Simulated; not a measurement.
# Ba3V2O8, a composed functional: a self-consistent calculation at fixed positions

Program: an electronic-structure code (development build), plane waves with its own PAW datasets. The cell matches entry 9008192 of the Crystallography Open Database, at 1.011 times its volume per atom.

## Input

Lengths are in Å, energies in eV and positions fractional. Keys for the starting density, mixing and convergence are left out.

```yaml
crystal:
  lattice:
    - [7.86572894, 0.0, 0.0]
    - [5.73950307, 5.37845437, 0.0]
    - [5.73950307, 2.26895718, 4.87643077]
  atoms:
    - { symbol: Ba, position: [0.0, 0.0, 0.0] }
    - { symbol: Ba, position: [0.20525, 0.20525, 0.20525] }
    - { symbol: Ba, position: [0.79475, 0.79475, 0.79475] }
    - { symbol: V, position: [0.40758, 0.40758, 0.40758] }
    - { symbol: V, position: [0.59242, 0.59242, 0.59242] }
    - { symbol: O, position: [0.3278, 0.3278, 0.3278] }
    - { symbol: O, position: [0.6722, 0.6722, 0.6722] }
    - { symbol: O, position: [0.2735, 0.2735, 0.7566] }
    - { symbol: O, position: [0.7566, 0.2735, 0.2735] }
    - { symbol: O, position: [0.2735, 0.7566, 0.2735] }
    - { symbol: O, position: [0.7265, 0.7265, 0.2434] }
    - { symbol: O, position: [0.7265, 0.2434, 0.7265] }
    - { symbol: O, position: [0.2434, 0.7265, 0.7265] }
kpoints:
  mp_grid: { grid: [4, 4, 4], shift: [0.5, 0.5, 0.5] }
magnetization:
  spin_polarized: false
scf:
  occupations: { method: fermi_dirac, width: 0.0881 }
  lower_state_search: "off"
hamiltonian:
  pseudopotentials: { kind: paw }
  xc: { exchange: pbe, correlation: pbe }
basis:
  ecutwfc: 420
```

## Result

- Free energy: -28230.7910 eV per cell, -2171.5993 eV per atom (its zero depends on the PAW datasets)
- Energy extrapolated to zero smearing: -28230.7910 eV per cell
- Valence electrons: 104
- k-points at the start of the run: 10
- Spin: not polarised

Electrons near each atom are the smooth valence density's integral over a sphere (radii in Å: Ba 1.40, V 1.40, O 0.95). The spheres may overlap, only waves up to 11 Å⁻¹ are summed, and the values aren't ionic charges.

| Atom | Electrons |
|---|---|
| Ba 1 | 7.35 |
| Ba 2 | 7.37 |
| Ba 3 | 7.37 |
| V 4 | 14.92 |
| V 5 | 14.92 |
| O 6 | 5.69 |
| O 7 | 5.69 |
| O 8 | 5.71 |
| O 9 | 5.71 |
| O 10 | 5.71 |
| O 11 | 5.71 |
| O 12 | 5.71 |
| O 13 | 5.71 |

Long-wave Fourier components of the smooth valence density, as its integral over the cell times exp(-iG·r), in electrons:

| h k l | d, Å | Re | Im |
|---|---|---|---|
| 1 1 1 | 7.122 | 0.10 | 0.00 |
| 0 1 0 | 4.876 | -15.7 | 0.00 |
| 0 0 1 | 4.876 | -15.7 | 0.00 |
| 1 0 0 | 4.876 | -15.7 | 0.00 |
| 1 0 1 | 4.535 | 8.91 | 0.00 |
| 1 1 0 | 4.535 | 8.91 | 0.00 |
| 0 1 1 | 4.535 | 8.91 | 0.00 |
| 1 2 1 | 3.654 | -16.1 | 0.00 |
| 1 1 2 | 3.654 | -16.1 | 0.00 |
| 2 1 1 | 3.654 | -16.1 | 0.00 |
| 2 2 2 | 3.561 | -25.1 | 0.00 |
| 1 2 2 | 3.251 | 18.5 | 0.00 |
| 2 1 2 | 3.251 | 18.5 | 0.00 |
| 2 2 1 | 3.251 | 18.5 | 0.00 |

This state isn't known to be the ground state.
